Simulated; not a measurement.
# Al8N9, r2SCAN: a self-consistent calculation at fixed positions

Program: an electronic-structure code (development build), plane waves with its own PAW datasets. The cell is a slab in vacuum. It was generated, and needn't be a real material.

## Input

Lengths are in Å, energies in eV and positions fractional. Keys for the starting density, mixing and convergence are left out.

```yaml
crystal:
  lattice:
    - [9.40456208, 0.0, 0.0]
    - [-4.70228104, 8.14458967, 0.0]
    - [0.0, 0.0, 12.0]
  atoms:
    - { symbol: Al, position: [0.0, 0.333333333, 0.5] }
    - { symbol: Al, position: [0.0, 0.666666667, 0.5] }
    - { symbol: Al, position: [0.333333333, 0.0, 0.5] }
    - { symbol: Al, position: [0.333333333, 0.333333333, 0.5] }
    - { symbol: Al, position: [0.333333333, 0.666666667, 0.5] }
    - { symbol: Al, position: [0.666666667, 0.0, 0.5] }
    - { symbol: Al, position: [0.666666667, 0.333333333, 0.5] }
    - { symbol: Al, position: [0.666666667, 0.666666667, 0.5] }
    - { symbol: "N", position: [0.110234615, 0.220469231, 0.5], spin: 0.3333 }
    - { symbol: "N", position: [0.111111111, 0.555555556, 0.5] }
    - { symbol: "N", position: [0.110234615, 0.889765385, 0.5], spin: 0.3333 }
    - { symbol: "N", position: [0.444444444, 0.222222222, 0.5] }
    - { symbol: "N", position: [0.444444444, 0.555555556, 0.5] }
    - { symbol: "N", position: [0.444444444, 0.888888889, 0.5] }
    - { symbol: "N", position: [0.777777778, 0.222222222, 0.5] }
    - { symbol: "N", position: [0.777777778, 0.555555556, 0.5] }
    - { symbol: "N", position: [0.779530769, 0.889765385, 0.5], spin: 0.3333 }
kpoints:
  mp_grid: { grid: [3, 3, 1], shift: [0.0, 0.0, 0.0] }
magnetization:
  spin_polarized: true
scf:
  occupations: { method: fermi_dirac }
hamiltonian:
  pseudopotentials: { kind: paw }
  xc: r2scan
basis:
  ecutwfc: 500
total_charge: -2
```

## Result

- Free energy: -7797.0856 eV per cell, -458.6521 eV per atom (its zero depends on the PAW datasets)
- Energy extrapolated to zero smearing: -7797.0301 eV per cell
- Valence electrons: 71
- k-points at the start of the run: 3
- Spin: collinear
- Total spin moment of the cell: about 1.1 μB

Electrons near each atom are the smooth valence density's integral over a sphere (radii in Å: Al 1.40, N 1.02). The spheres may overlap, only waves up to 11 Å⁻¹ are summed, and the values aren't ionic charges. The spin moments are the program's own, from other spheres that don't overlap.

| Atom | Electrons | Spin moment, μB |
|---|---|---|
| Al 1 | 3.36 | 0.00 |
| Al 2 | 3.36 | 0.00 |
| Al 3 | 3.36 | 0.00 |
| Al 4 | 3.36 | 0.00 |
| Al 5 | 3.35 | 0.00 |
| Al 6 | 3.36 | 0.00 |
| Al 7 | 3.40 | 0.00 |
| Al 8 | 3.36 | 0.00 |
| N 9 | 4.81 | 0.33 |
| N 10 | 5.13 | 0.03 |
| N 11 | 4.81 | 0.33 |
| N 12 | 5.14 | -0.01 |
| N 13 | 5.13 | 0.03 |
| N 14 | 5.13 | 0.03 |
| N 15 | 5.14 | -0.01 |
| N 16 | 5.14 | -0.01 |
| N 17 | 4.81 | 0.33 |

Long-wave Fourier components of the smooth valence density, as its integral over the cell times exp(-iG·r), in electrons:

| h k l | d, Å | Re | Im |
|---|---|---|---|
| 0 0 1 | 12.000 | -66.9 | 0.00 |
| 0 1 0 | 8.145 | -1.87 | 0.02 |
| 1 0 0 | 8.145 | -1.87 | -0.02 |
| 1 -1 0 | 8.145 | -1.87 | 0.02 |
| 0 1 1 | 6.739 | 1.73 | 0.01 |
| 0 1 -1 | 6.739 | 1.73 | 0.01 |
| 1 0 1 | 6.739 | 1.73 | -0.01 |
| 1 0 -1 | 6.739 | 1.73 | -0.01 |
| 1 -1 1 | 6.739 | 1.73 | 0.01 |
| 1 -1 -1 | 6.739 | 1.73 | 0.01 |
| 0 0 2 | 6.000 | 58.0 | 0.00 |
| 0 1 2 | 4.831 | -1.44 | -0.05 |
| 0 1 -2 | 4.831 | -1.44 | -0.05 |
| 1 0 2 | 4.831 | -1.44 | 0.05 |

This state isn't known to be the ground state.
